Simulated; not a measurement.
# BaNd2NiO5, PBEsol +U: a self-consistent calculation at fixed positions

Program: an electronic-structure code (development build), plane waves with its own PAW datasets. The cell is strained, with displaced atoms. It was generated, and needn't be a real material.

## Input

Lengths are in Å, energies in eV and positions fractional. Keys for the starting density, mixing and convergence are left out.

```yaml
crystal:
  lattice:
    - [0.014428, 5.849903, -0.076904]
    - [3.930599, 0.009313, -0.064546]
    - [2.070697, 3.005118, -6.023141]
  atoms:
    - { symbol: Ba, position: [0.03821, 0.974008, 0.012989], spin: 0.0 }
    - { symbol: Nd, position: [0.659567, 0.162877, 0.607491], spin: 3.0 }
    - { symbol: Nd, position: [0.252148, 0.769244, 0.398915], spin: -3.0 }
    - { symbol: Ni, position: [0.489316, 0.490049, 0.002782], spin: 2.0 }
    - { symbol: O, position: [0.096993, 0.369865, 0.258218], spin: 0.0 }
    - { symbol: O, position: [0.613524, 0.372607, 0.319963], spin: 0.0 }
    - { symbol: O, position: [0.875694, 0.660949, 0.690664], spin: 0.0 }
    - { symbol: O, position: [0.40385, 0.640131, 0.701101], spin: 0.0 }
    - { symbol: O, position: [0.475436, 0.057809, 0.985241], spin: 0.0 }
kpoints:
  mp_grid: { grid: [4, 5, 3], shift: [0.5, 0.5, 0.0] }
magnetization:
  spin_polarized: true
scf:
  occupations: { method: gaussian, width: 0.1345 }
hamiltonian:
  pseudopotentials: { kind: paw }
  xc: pbesol
  hubbard:
    projectors: all-electron-ortho-atomic
    sites:
      - { species: Nd, l: f, u_eff: 3.02 }
      - { species: Ni, l: d, u_eff: 2.65 }
basis:
  ecutwfc: 420
```

## Result

- Free energy: -28949.9067 eV per cell, -3216.6563 eV per atom (its zero depends on the PAW datasets)
- Energy extrapolated to zero smearing: -28949.9067 eV per cell
- Valence electrons: 86
- k-points at the start of the run: 30
- Spin: collinear
- Total spin moment of the cell: about 2.0 μB

Electrons near each atom are the smooth valence density's integral over a sphere (radii in Å: Ba 1.40, Nd 1.40, Ni 1.38, O 0.95). The spheres may overlap, only waves up to 11 Å⁻¹ are summed, and the values aren't ionic charges. The spin moments are the program's own, from other spheres that don't overlap.

| Atom | Electrons | Spin moment, μB |
|---|---|---|
| Ba 1 | 7.43 | 0.00 |
| Nd 2 | 11.82 | 2.78 |
| Nd 3 | 11.58 | -2.82 |
| Ni 4 | 17.85 | 1.43 |
| O 5 | 5.62 | 0.09 |
| O 6 | 5.61 | 0.07 |
| O 7 | 5.62 | 0.08 |
| O 8 | 5.61 | 0.09 |
| O 9 | 5.79 | 0.07 |

Long-wave Fourier components of the smooth valence density, as its integral over the cell times exp(-iG·r), in electrons:

| h k l | d, Å | Re | Im |
|---|---|---|---|
| 0 0 1 | 5.949 | 5.26 | -0.08 |
| 1 0 1 | 5.303 | -21.4 | -9.60 |
| 1 0 0 | 5.196 | -21.1 | -3.87 |
| 0 1 1 | 3.768 | -11.0 | -0.50 |
| 0 1 0 | 3.695 | -12.9 | 0.08 |
| 1 0 2 | 3.322 | -4.83 | -2.61 |
| 1 1 1 | 3.268 | -1.87 | -4.83 |
| 1 -1 0 | 3.255 | -0.04 | -4.70 |
| 1 0 -1 | 3.244 | -1.74 | 0.87 |
| 0 0 2 | 2.974 | 10.1 | -2.11 |
| 2 0 1 | 2.924 | 13.8 | 6.68 |
| 1 1 2 | 2.916 | 21.8 | 9.17 |
| 1 -1 -1 | 2.871 | 21.6 | -1.35 |
| 1 -1 1 | 2.840 | 21.3 | -0.22 |

A later search on this cell and these settings reached a lower state, so the state above isn't the ground state. An open f shell has many self-consistent states, and a run often ends in a higher one.
